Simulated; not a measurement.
# SmO6MoBa2, PBE: a self-consistent calculation at fixed positions

Program: an electronic-structure code (development build), plane waves with its own PAW datasets. The cell is strained, with displaced atoms. It was generated, and needn't be a real material.

## Input

Lengths are in Å, energies in eV and positions fractional. Keys for the starting density, mixing and convergence are left out.

```yaml
crystal:
  lattice:
    - [-0.126418, 6.021349, -0.026504]
    - [5.931004, -0.126418, -0.09737]
    - [2.971386, 2.966273, -4.16564]
  atoms:
    - { symbol: Sm, position: [0.501186, 0.478378, 0.019293] }
    - { symbol: O, position: [0.226138, 0.245904, 0.546766] }
    - { symbol: O, position: [0.747104, 0.729547, 0.470312] }
    - { symbol: Mo, position: [0.024183, 0.02157, 0.967011] }
    - { symbol: Ba, position: [0.71991, 0.219371, 0.509371] }
    - { symbol: Ba, position: [0.270167, 0.7447, 0.49403] }
    - { symbol: O, position: [0.219499, 0.236872, 0.006473] }
    - { symbol: O, position: [0.235283, 0.767648, 0.99397] }
    - { symbol: O, position: [0.743107, 0.767258, 0.027834] }
    - { symbol: O, position: [0.764984, 0.237134, 0.018342] }
kpoints:
  mp_grid: { grid: [4, 4, 5], shift: [0.5, 0.5, 0.0] }
magnetization:
  spin_polarized: false
scf:
  occupations: { method: fermi_dirac }
  lower_state_search: "off"
hamiltonian:
  pseudopotentials: { kind: paw }
  xc: pbe
basis:
  ecutwfc: 420
```

## Result

- Free energy: -28511.0224 eV per cell, -2851.1022 eV per atom (its zero depends on the PAW datasets)
- Energy extrapolated to zero smearing: -28510.6477 eV per cell
- Valence electrons: 86
- k-points at the start of the run: 40
- Spin: not polarised

Electrons near each atom are the smooth valence density's integral over a sphere (radii in Å: Sm 1.40, O 0.95, Mo 1.40, Ba 1.40). The spheres may overlap, only waves up to 11 Å⁻¹ are summed, and the values aren't ionic charges.

| Atom | Electrons |
|---|---|
| Sm 1 | 14.08 |
| O 2 | 5.89 |
| O 3 | 5.67 |
| Mo 4 | 13.89 |
| Ba 5 | 7.40 |
| Ba 6 | 7.40 |
| O 7 | 5.76 |
| O 8 | 5.67 |
| O 9 | 5.71 |
| O 10 | 5.70 |

Long-wave Fourier components of the smooth valence density, as its integral over the cell times exp(-iG·r), in electrons:

| h k l | d, Å | Re | Im |
|---|---|---|---|
| 0 1 1 | 4.881 | 3.17 | 0.32 |
| 1 0 1 | 4.875 | 5.25 | 2.08 |
| 1 0 0 | 4.829 | -1.13 | -1.27 |
| 0 1 0 | 4.728 | 0.95 | -2.85 |
| 1 -1 0 | 4.314 | 20.7 | 0.43 |
| 1 1 1 | 4.135 | 20.8 | -1.56 |
| 0 0 1 | 4.102 | 20.5 | -0.24 |
| 2 0 1 | 3.009 | 14.2 | -1.33 |
| 1 -1 -1 | 2.999 | 14.1 | -1.20 |
| 0 2 1 | 2.962 | 13.3 | 4.89 |
| 1 1 2 | 2.957 | 14.8 | 0.45 |
| 1 -1 1 | 2.947 | 13.5 | -0.61 |
| 1 1 0 | 2.869 | 12.7 | -2.57 |
| 2 -1 0 | 2.595 | -0.26 | 0.14 |

This state isn't known to be the ground state.
